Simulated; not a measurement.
# Mg2Al2F10, PBE: a self-consistent calculation at fixed positions

Program: an electronic-structure code (development build), plane waves with its own PAW datasets. The cell is strained, with displaced atoms. It was generated, and needn't be a real material.

## Input

Lengths are in Å, energies in eV and positions fractional. Keys for the starting density, mixing and convergence are left out.

```yaml
crystal:
  lattice:
    - [0.123729, 0.124866, 7.296471]
    - [3.604535, -3.114832, 1.833623]
    - [3.672474, 3.257909, 1.941519]
  atoms:
    - { symbol: Mg, position: [0.994366, 0.021592, 0.023269] }
    - { symbol: Mg, position: [0.522151, 0.988294, 0.984756] }
    - { symbol: Al, position: [0.258849, 0.532051, 0.483657] }
    - { symbol: Al, position: [0.73225, 0.522705, 0.4967] }
    - { symbol: F, position: [0.12419, 0.755203, 0.750845] }
    - { symbol: F, position: [0.66643, 0.703957, 0.739577] }
    - { symbol: F, position: [0.385253, 0.26508, 0.246669] }
    - { symbol: F, position: [0.887357, 0.217175, 0.272875] }
    - { symbol: F, position: [0.991122, 0.537103, 0.483535] }
    - { symbol: F, position: [0.508316, 0.480787, 0.492384] }
    - { symbol: F, position: [0.241625, 0.777563, 0.214182] }
    - { symbol: F, position: [0.732024, 0.81095, 0.210841] }
    - { symbol: F, position: [0.247614, 0.207531, 0.832023] }
    - { symbol: F, position: [0.748206, 0.167776, 0.845079] }
kpoints:
  mp_grid: { grid: [3, 4, 4], shift: [0.0, 0.0, 0.5] }
magnetization:
  spin_polarized: false
scf:
  occupations: { method: fermi_dirac }
  lower_state_search: "off"
hamiltonian:
  pseudopotentials: { kind: paw }
  xc: pbe
basis:
  ecutwfc: 420
```

## Result

- Free energy: -13024.5808 eV per cell, -930.3272 eV per atom (its zero depends on the PAW datasets)
- Energy extrapolated to zero smearing: -13024.5808 eV per cell
- Valence electrons: 96
- k-points at the start of the run: 24
- Spin: not polarised

Electrons near each atom are the smooth valence density's integral over a sphere (radii in Å: Mg 1.40, Al 1.40, F 0.96). The spheres may overlap, only waves up to 11 Å⁻¹ are summed, and the values aren't ionic charges.

| Atom | Electrons |
|---|---|
| Mg 1 | 10.35 |
| Mg 2 | 9.50 |
| Al 3 | 4.64 |
| Al 4 | 4.82 |
| F 5 | 6.79 |
| F 6 | 6.87 |
| F 7 | 6.79 |
| F 8 | 6.85 |
| F 9 | 6.79 |
| F 10 | 6.85 |
| F 11 | 6.82 |
| F 12 | 6.78 |
| F 13 | 6.72 |
| F 14 | 6.75 |

Long-wave Fourier components of the smooth valence density, as its integral over the cell times exp(-iG·r), in electrons:

| h k l | d, Å | Re | Im |
|---|---|---|---|
| 1 0 0 | 6.419 | 0.99 | 3.19 |
| 0 0 1 | 4.824 | 9.65 | -3.11 |
| 0 1 0 | 4.725 | 8.75 | 0.92 |
| 1 0 1 | 4.676 | -1.51 | -0.32 |
| 1 1 0 | 4.493 | 1.40 | 4.71 |
| 1 1 1 | 4.077 | 0.57 | -3.06 |
| 0 1 1 | 3.605 | 27.7 | -5.07 |
| 1 -1 0 | 3.359 | 3.41 | 1.22 |
| 1 0 -1 | 3.357 | 0.40 | 0.70 |
| 2 1 1 | 3.299 | 1.28 | -1.81 |
| 2 0 1 | 3.210 | 15.8 | -6.81 |
| 2 0 0 | 3.209 | 0.60 | -3.04 |
| 0 1 -1 | 3.184 | 32.3 | -3.09 |
| 2 1 0 | 3.119 | 20.2 | -4.81 |

This state isn't known to be the ground state.
